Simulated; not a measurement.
# Y2B, BLYP: a self-consistent calculation at fixed positions

Program: an electronic-structure code (development build), plane waves with its own PAW datasets. The cell is a known structure type with other elements put in, at an estimated volume. It was generated, and needn't be a real material.

## Input

Lengths are in Å, energies in eV and positions fractional. Keys for the starting density, mixing and convergence are left out.

```yaml
crystal:
  lattice:
    - [0.0, 3.228767, 3.228767]
    - [3.228767, 0.0, 3.228767]
    - [3.228767, 3.228767, 0.0]
  atoms:
    - { symbol: "Y", position: [0.25, 0.25, 0.25] }
    - { symbol: "Y", position: [0.75, 0.75, 0.75] }
    - { symbol: B, position: [0.0, 0.0, 0.0] }
kpoints:
  mp_grid: { grid: [5, 5, 5], shift: [0.0, 0.0, 0.0] }
magnetization:
  spin_polarized: false
scf:
  occupations: { method: fermi_dirac }
  lower_state_search: "off"
hamiltonian:
  pseudopotentials: { kind: paw }
  xc: blyp
basis:
  ecutwfc: 420
```

## Result

- Free energy: -7878.6978 eV per cell, -2626.2326 eV per atom (its zero depends on the PAW datasets)
- Energy extrapolated to zero smearing: -7878.6444 eV per cell
- Valence electrons: 25
- k-points at the start of the run: 10
- Spin: not polarised

Electrons near each atom are the smooth valence density's integral over a sphere (radii in Å: Y 1.40, B 1.15). The spheres may overlap, only waves up to 11 Å⁻¹ are summed, and the values aren't ionic charges.

| Atom | Electrons |
|---|---|
| Y 1 | 8.96 |
| Y 2 | 8.96 |
| B 3 | 2.60 |

Long-wave Fourier components of the smooth valence density, as its integral over the cell times exp(-iG·r), in electrons:

| h k l | d, Å | Re | Im |
|---|---|---|---|
| 0 0 1 | 3.728 | 1.99 | 0.00 |
| 0 1 0 | 3.728 | 1.99 | 0.00 |
| 1 0 0 | 3.728 | 1.99 | 0.00 |
| 1 1 1 | 3.728 | 1.99 | 0.00 |
| 0 1 1 | 3.229 | -9.65 | 0.00 |
| 1 0 1 | 3.229 | -9.65 | 0.00 |
| 1 1 0 | 3.229 | -9.65 | 0.00 |
| 0 1 -1 | 2.283 | 8.00 | 0.00 |
| 1 0 -1 | 2.283 | 8.00 | 0.00 |
| 1 1 2 | 2.283 | 8.00 | 0.00 |
| 1 2 1 | 2.283 | 8.00 | 0.00 |
| 1 -1 0 | 2.283 | 8.00 | 0.00 |
| 2 1 1 | 2.283 | 8.00 | 0.00 |
| 0 1 2 | 1.947 | 0.28 | 0.00 |

This state isn't known to be the ground state.
